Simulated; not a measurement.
# SiLiGa, a composed functional: a self-consistent calculation at fixed positions

Program: an electronic-structure code (development build), plane waves with its own PAW datasets. The cell is strained, with displaced atoms. It was generated, and needn't be a real material.

## Input

Lengths are in Å, energies in eV and positions fractional. Keys for the starting density, mixing and convergence are left out.

```yaml
crystal:
  lattice:
    - [0.009266, 3.082616, 3.099853]
    - [3.113073, -0.011751, 3.120871]
    - [3.099408, 3.089968, 0.001914]
  atoms:
    - { symbol: Si, position: [0.500191, 0.436211, 0.56193] }
    - { symbol: Li, position: [0.040893, 0.002926, 0.925834] }
    - { symbol: Ga, position: [0.234722, 0.283944, 0.293836] }
kpoints:
  mp_grid: { grid: [3, 3, 3], shift: [0, 0, 0] }
magnetization:
  spin_polarized: false
scf:
  occupations: { method: gaussian, width: 0.1307 }
hamiltonian:
  pseudopotentials: { kind: paw }
  xc:
    exchange: hjs_pbesol
    correlation: pbesol
    exx: { coeff: 0.349, omega: 0.276 }
basis:
  ecutwfc: 420
```

## Result

The hybrid ran on the mesh above. Its free energy and density were then corrected to a 5×5×5 mesh, by adding the change that a PBEsol run showed between the two meshes.

- Free energy: -4591.2568 eV per cell, -1530.4189 eV per atom (its zero depends on the PAW datasets)
- Valence electrons: 20
- k-points at the start of the run: 14
- Spin: not polarised

Electrons near each atom are the smooth valence density's integral over a sphere (radii in Å: Si 1.40, Li 1.40, Ga 1.40). The spheres may overlap, only waves up to 11 Å⁻¹ are summed, and the values aren't ionic charges.

| Atom | Electrons |
|---|---|
| Si 1 | 3.12 |
| Li 2 | 2.76 |
| Ga 3 | 12.05 |

Long-wave Fourier components of the smooth valence density, as the integral over the cell of the density times exp(-iG·r), in electrons:

| h k l | d, Å | Re | Im |
|---|---|---|---|
| 0 1 0 | 3.599 | -1.56 | -10.3 |
| 1 1 1 | 3.580 | 4.10 | 9.57 |
| 0 0 1 | 3.578 | -2.46 | -7.96 |
| 1 0 0 | 3.566 | 1.27 | -10.4 |
| 1 1 0 | 3.109 | -6.37 | 0.96 |
| 0 1 1 | 3.102 | -5.38 | 5.17 |
| 1 0 1 | 3.092 | -6.25 | 1.65 |
| 1 2 1 | 2.204 | 7.80 | -3.95 |
| 0 1 -1 | 2.199 | 8.89 | -0.15 |
| 1 -1 0 | 2.191 | 8.76 | 1.86 |
| 1 1 2 | 2.188 | 7.08 | -3.66 |
| 1 0 -1 | 2.188 | 8.12 | 1.70 |
| 2 1 1 | 2.186 | 8.71 | -2.27 |
| 1 2 0 | 1.881 | 3.66 | 5.84 |

This state isn't known to be the ground state.
